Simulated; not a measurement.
# Ge8Lu8Au8, a composed functional: a self-consistent calculation at fixed positions

Program: an electronic-structure code (development build), plane waves with its own PAW datasets. The cell is strained, with displaced atoms. It was generated, and needn't be a real material.

## Input

Lengths are in Å, energies in eV and positions fractional. Keys for the starting density, mixing and convergence are left out.

```yaml
crystal:
  lattice:
    - [7.026961, 3.917668, 0.191044]
    - [-4.512471, 7.537129, -0.065541]
    - [0.181858, 0.043503, 7.364648]
  atoms:
    - { symbol: Ge, position: [0.174055, 0.249986, 0.303049] }
    - { symbol: Ge, position: [0.163082, 0.74308, 0.285492] }
    - { symbol: Ge, position: [0.670271, 0.020685, 0.272794] }
    - { symbol: Ge, position: [0.659294, 0.499779, 0.312975] }
    - { symbol: Ge, position: [0.332888, 0.97088, 0.807083] }
    - { symbol: Ge, position: [0.309897, 0.498836, 0.812177] }
    - { symbol: Ge, position: [0.827325, 0.258845, 0.793134] }
    - { symbol: Ge, position: [0.833959, 0.743198, 0.788802] }
    - { symbol: Lu, position: [0.009967, 0.012456, 0.980031] }
    - { symbol: Lu, position: [0.022814, 0.495959, 0.989654] }
    - { symbol: Lu, position: [0.503193, 0.260828, 0.974257] }
    - { symbol: Lu, position: [0.486283, 0.755871, 0.002782] }
    - { symbol: Lu, position: [0.003601, 0.022146, 0.488251] }
    - { symbol: Lu, position: [0.969833, 0.511515, 0.505775] }
    - { symbol: Lu, position: [0.516153, 0.255018, 0.485306] }
    - { symbol: Lu, position: [0.490762, 0.722642, 0.477833] }
    - { symbol: Au, position: [0.157579, 0.235356, 0.69758] }
    - { symbol: Au, position: [0.154496, 0.741996, 0.71588] }
    - { symbol: Au, position: [0.668888, 0.995852, 0.692019] }
    - { symbol: Au, position: [0.661419, 0.500468, 0.681227] }
    - { symbol: Au, position: [0.306388, 0.999869, 0.192288] }
    - { symbol: Au, position: [0.308452, 0.498988, 0.206484] }
    - { symbol: Au, position: [0.856158, 0.266343, 0.198851] }
    - { symbol: Au, position: [0.83677, 0.75326, 0.175757] }
kpoints:
  mp_grid: { grid: [3, 2, 3], shift: [0.5, 0.0, 0.0] }
magnetization:
  spin_polarized: false
scf:
  occupations: { method: fermi_dirac }
  lower_state_search: "off"
hamiltonian:
  pseudopotentials: { kind: paw }
  xc:
    exchange: { pbe: { weight: 1.0, kappa: 0.509, mu: 0.1577 } }
    correlation: lda
basis:
  ecutwfc: 420
```

## Result

- Free energy: -257236.5520 eV per cell, -10718.1897 eV per atom (its zero depends on the PAW datasets)
- Energy extrapolated to zero smearing: -257236.4682 eV per cell
- Valence electrons: 464
- k-points at the start of the run: 10
- Spin: not polarised

Electrons near each atom are the smooth valence density's integral over a sphere (radii in Å: Ge 1.40, Lu 1.40, Au 1.40). The spheres may overlap, only waves up to 11 Å⁻¹ are summed, and the values aren't ionic charges.

| Atom | Electrons |
|---|---|
| Ge 1 | 13.14 |
| Ge 2 | 13.06 |
| Ge 3 | 12.91 |
| Ge 4 | 13.13 |
| Ge 5 | 13.04 |
| Ge 6 | 13.10 |
| Ge 7 | 13.03 |
| Ge 8 | 13.01 |
| Lu 9 | 22.83 |
| Lu 10 | 22.98 |
| Lu 11 | 22.76 |
| Lu 12 | 22.85 |
| Lu 13 | 22.89 |
| Lu 14 | 22.88 |
| Lu 15 | 22.89 |
| Lu 16 | 22.84 |
| Au 17 | 17.95 |
| Au 18 | 18.05 |
| Au 19 | 17.89 |
| Au 20 | 18.06 |
| Au 21 | 18.01 |
| Au 22 | 18.07 |
| Au 23 | 17.99 |
| Au 24 | 17.87 |

Long-wave Fourier components of the smooth valence density, as the integral over the cell of the density times exp(-iG·r), in electrons:

| h k l | d, Å | Re | Im |
|---|---|---|---|
| 0 1 0 | 8.780 | -8.67 | -3.16 |
| 1 0 0 | 8.034 | 9.74 | -5.39 |
| 0 0 1 | 7.358 | 3.38 | 1.45 |
| 1 -1 0 | 6.019 | -2.33 | 0.71 |
| 1 1 0 | 5.840 | 10.8 | -7.54 |
| 0 1 -1 | 5.678 | 8.27 | 5.17 |
| 0 1 1 | 5.602 | 7.44 | 6.41 |
| 1 0 1 | 5.560 | -0.32 | -12.4 |
| 1 0 -1 | 5.302 | 8.74 | -18.7 |
| 1 -1 1 | 4.765 | -2.23 | 5.09 |
| 1 1 1 | 4.632 | -10.7 | 6.39 |
| 1 -1 -1 | 4.559 | -13.5 | 10.4 |
| 1 1 -1 | 4.518 | -3.10 | 9.60 |
| 0 2 0 | 4.390 | -0.05 | -11.1 |

This state isn't known to be the ground state.
